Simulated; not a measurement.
# Ge3Ti2Ag, a composed functional: a self-consistent calculation at fixed positions

Program: an electronic-structure code (development build), plane waves with its own PAW datasets. The cell is a known structure type with other elements put in, at an estimated volume. It was generated, and needn't be a real material.

## Input

Lengths are in Å, energies in eV and positions fractional. Keys for the starting density, mixing and convergence are left out.

```yaml
crystal:
  lattice:
    - [3.614433, 0.0, 0.0]
    - [0.0, 3.614433, 0.0]
    - [0.0, 0.0, 7.962935]
  atoms:
    - { symbol: Ge, position: [0.0, 0.5, 0.3835] }
    - { symbol: Ge, position: [0.5, 0.0, 0.6165] }
    - { symbol: Ti, position: [0.0, 0.5, 0.7315] }
    - { symbol: Ti, position: [0.5, 0.0, 0.2685] }
    - { symbol: Ge, position: [0.5, 0.5, 0.0] }
    - { symbol: Ag, position: [0.0, 0.0, 0.0] }
kpoints:
  mp_grid: { grid: [3, 3, 2], shift: [0, 0, 0] }
magnetization:
  spin_polarized: false
scf:
  occupations: { method: fermi_dirac }
hamiltonian:
  pseudopotentials: { kind: paw }
  xc: { exchange: pbesol, correlation: pbesol, exx: { coeff: 0.333 } }
basis:
  ecutwfc: 420
```

## Result

The hybrid ran on the mesh above. Its free energy and density were then corrected to a 5×5×3 mesh, by adding the change that a PBEsol run showed between the two meshes.

- Free energy: -25328.5979 eV per cell, -4221.4330 eV per atom (its zero depends on the PAW datasets)
- Valence electrons: 85
- k-points at the start of the run: 6
- Spin: not polarised

Electrons near each atom are the smooth valence density's integral over a sphere (radii in Å: Ge 1.40, Ti 1.40, Ag 1.40). The spheres may overlap, only waves up to 11 Å⁻¹ are summed, and the values aren't ionic charges.

| Atom | Electrons |
|---|---|
| Ge 1 | 12.98 |
| Ge 2 | 12.98 |
| Ti 3 | 10.74 |
| Ti 4 | 10.74 |
| Ge 5 | 13.15 |
| Ag 6 | 18.44 |

Long-wave Fourier components of the smooth valence density, as its integral over the cell times exp(-iG·r), in electrons:

| h k l | d, Å | Re | Im |
|---|---|---|---|
| 0 0 1 | 7.963 | 8.80 | 0.00 |
| 0 0 2 | 3.982 | 11.3 | 0.00 |
| 0 1 0 | 3.614 | 3.46 | 0.00 |
| 1 0 0 | 3.614 | 3.46 | 0.00 |
| 0 1 1 | 3.291 | 3.25 | -1.68 |
| 0 1 -1 | 3.291 | 3.25 | 1.68 |
| 1 0 1 | 3.291 | 3.25 | 1.68 |
| 1 0 -1 | 3.291 | 3.25 | -1.68 |
| 0 1 2 | 2.676 | 2.53 | -14.9 |
| 0 1 -2 | 2.676 | 2.53 | 14.9 |
| 1 0 2 | 2.676 | 2.53 | 14.9 |
| 1 0 -2 | 2.676 | 2.53 | -14.9 |
| 0 0 3 | 2.654 | 35.4 | 0.00 |
| 1 1 0 | 2.556 | -9.97 | 0.00 |

This state isn't known to be the ground state.
